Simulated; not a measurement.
# Mg2NaSb2, PBE: a self-consistent calculation at fixed positions

Program: an electronic-structure code (development build), plane waves with its own PAW datasets. The cell is a crystal's, with a point defect. It was generated, and needn't be a real material.

## Input

Lengths are in Å, energies in eV and positions fractional. Keys for the starting density, mixing and convergence are left out.

```yaml
crystal:
  lattice:
    - [4.672683, -0.011244, -0.010945]
    - [-0.011244, 4.721, 0.006568]
    - [-0.017972, 0.010785, 7.662848]
  atoms:
    - { symbol: Mg, position: [0.013149, 0.962288, 0.009915] }
    - { symbol: Mg, position: [0.470142, 0.483753, 0.973652] }
    - { symbol: Na, position: [0.521155, 0.037827, 0.652974] }
    - { symbol: Sb, position: [0.482093, 0.997464, 0.218385] }
    - { symbol: Sb, position: [0.035291, 0.486166, 0.798179] }
kpoints:
  mp_grid: { grid: [4, 4, 3], shift: [0.5, 0.0, 0.5] }
magnetization:
  spin_polarized: false
scf:
  occupations: { method: fermi_dirac }
  lower_state_search: "off"
hamiltonian:
  pseudopotentials: { kind: paw }
  xc: pbe
basis:
  ecutwfc: 420
```

## Result

- Free energy: -18303.7299 eV per cell, -3660.7460 eV per atom (its zero depends on the PAW datasets)
- Energy extrapolated to zero smearing: -18303.6769 eV per cell
- Valence electrons: 59
- k-points at the start of the run: 24
- Spin: not polarised

Electrons near each atom are the smooth valence density's integral over a sphere (radii in Å: Mg 1.40, Na 1.40, Sb 1.40). The spheres may overlap, only waves up to 11 Å⁻¹ are summed, and the values aren't ionic charges.

| Atom | Electrons |
|---|---|
| Mg 1 | 8.97 |
| Mg 2 | 9.07 |
| Na 3 | 8.17 |
| Sb 4 | 13.10 |
| Sb 5 | 13.28 |

Long-wave Fourier components of the smooth valence density, as its integral over the cell times exp(-iG·r), in electrons:

| h k l | d, Å | Re | Im |
|---|---|---|---|
| 0 0 1 | 7.663 | 20.3 | 7.40 |
| 0 1 0 | 4.721 | 7.20 | -1.55 |
| 1 0 0 | 4.673 | -7.53 | -5.20 |
| 0 1 1 | 4.024 | -2.45 | -15.3 |
| 0 1 -1 | 4.014 | -7.96 | 18.9 |
| 1 0 -1 | 3.998 | 4.83 | -16.7 |
| 1 0 1 | 3.981 | 5.87 | 9.34 |
| 0 0 2 | 3.831 | -5.88 | -3.18 |
| 1 -1 0 | 3.329 | -11.3 | -0.40 |
| 1 1 0 | 3.313 | -11.2 | 5.81 |
| 1 -1 -1 | 3.059 | 16.3 | 3.52 |
| 1 -1 1 | 3.047 | 10.0 | -4.66 |
| 1 1 -1 | 3.042 | 17.4 | 6.04 |
| 1 1 1 | 3.039 | 8.27 | -2.31 |

This state isn't known to be the ground state.
